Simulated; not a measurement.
# OS, r2SCAN: a self-consistent calculation at fixed positions

Program: an electronic-structure code (development build), plane waves with its own PAW datasets. The system is an isolated atom, molecule or cluster in a periodic box.

## Input

Lengths are in Å, energies in eV and positions fractional. Keys for the starting density, mixing and convergence are left out.

```yaml
crystal:
  lattice:
    - [9.74788, 0.0, 0.0]
    - [0.0, 9.74788, 0.0]
    - [0.0, 0.0, 9.74788]
  atoms:
    - { symbol: O, position: [0.5, 0.5, 0.415860856], spin: 1.0 }
    - { symbol: S, position: [0.5, 0.5, 0.584139144], spin: 1.0 }
kpoints:
  mp_grid: { grid: [1, 1, 1], shift: [0.0, 0.0, 0.0] }
magnetization:
  spin_polarized: true
scf:
  occupations: { method: gaussian, width: 0.0392 }
hamiltonian:
  pseudopotentials: { kind: paw }
  xc: r2scan
basis:
  ecutwfc: 500
```

## Result

- Free energy: -1471.3287 eV per cell, -735.6643 eV per atom (its zero depends on the PAW datasets)
- Energy extrapolated to zero smearing: -1471.3287 eV per cell
- Valence electrons: 12
- k-points at the start of the run: 1
- Spin: collinear
- Total spin moment of the cell: about 2.0 μB

Electrons near each atom are the smooth valence density's integral over a sphere (radii in Å: O 0.95, S 1.32). The spheres may overlap, only waves up to 11 Å⁻¹ are summed, and the values aren't ionic charges. The spin moments are the program's own, from other spheres that don't overlap.

| Atom | Electrons | Spin moment, μB |
|---|---|---|
| O 1 | 5.51 | 0.66 |
| S 2 | 5.43 | 0.33 |

Long-wave Fourier components of the smooth valence density, as its integral over the cell times exp(-iG·r), in electrons:

| h k l | d, Å | Re | Im |
|---|---|---|---|
| 0 0 1 | 9.748 | -9.78 | -0.33 |
| 0 1 0 | 9.748 | -11.3 | 0.00 |
| 1 0 0 | 9.748 | -11.3 | 0.00 |
| 0 1 1 | 6.893 | 9.22 | 0.44 |
| 0 1 -1 | 6.893 | 9.22 | -0.44 |
| 1 0 1 | 6.893 | 9.22 | 0.44 |
| 1 0 -1 | 6.893 | 9.22 | -0.44 |
| 1 1 0 | 6.893 | 10.7 | 0.00 |
| 1 -1 0 | 6.893 | 10.7 | 0.00 |
| 1 1 1 | 5.628 | -8.71 | -0.54 |
| 1 1 -1 | 5.628 | -8.71 | 0.54 |
| 1 -1 1 | 5.628 | -8.71 | -0.54 |
| 1 -1 -1 | 5.628 | -8.71 | 0.54 |
| 0 0 2 | 4.874 | 4.67 | 1.01 |

This state isn't known to be the ground state.
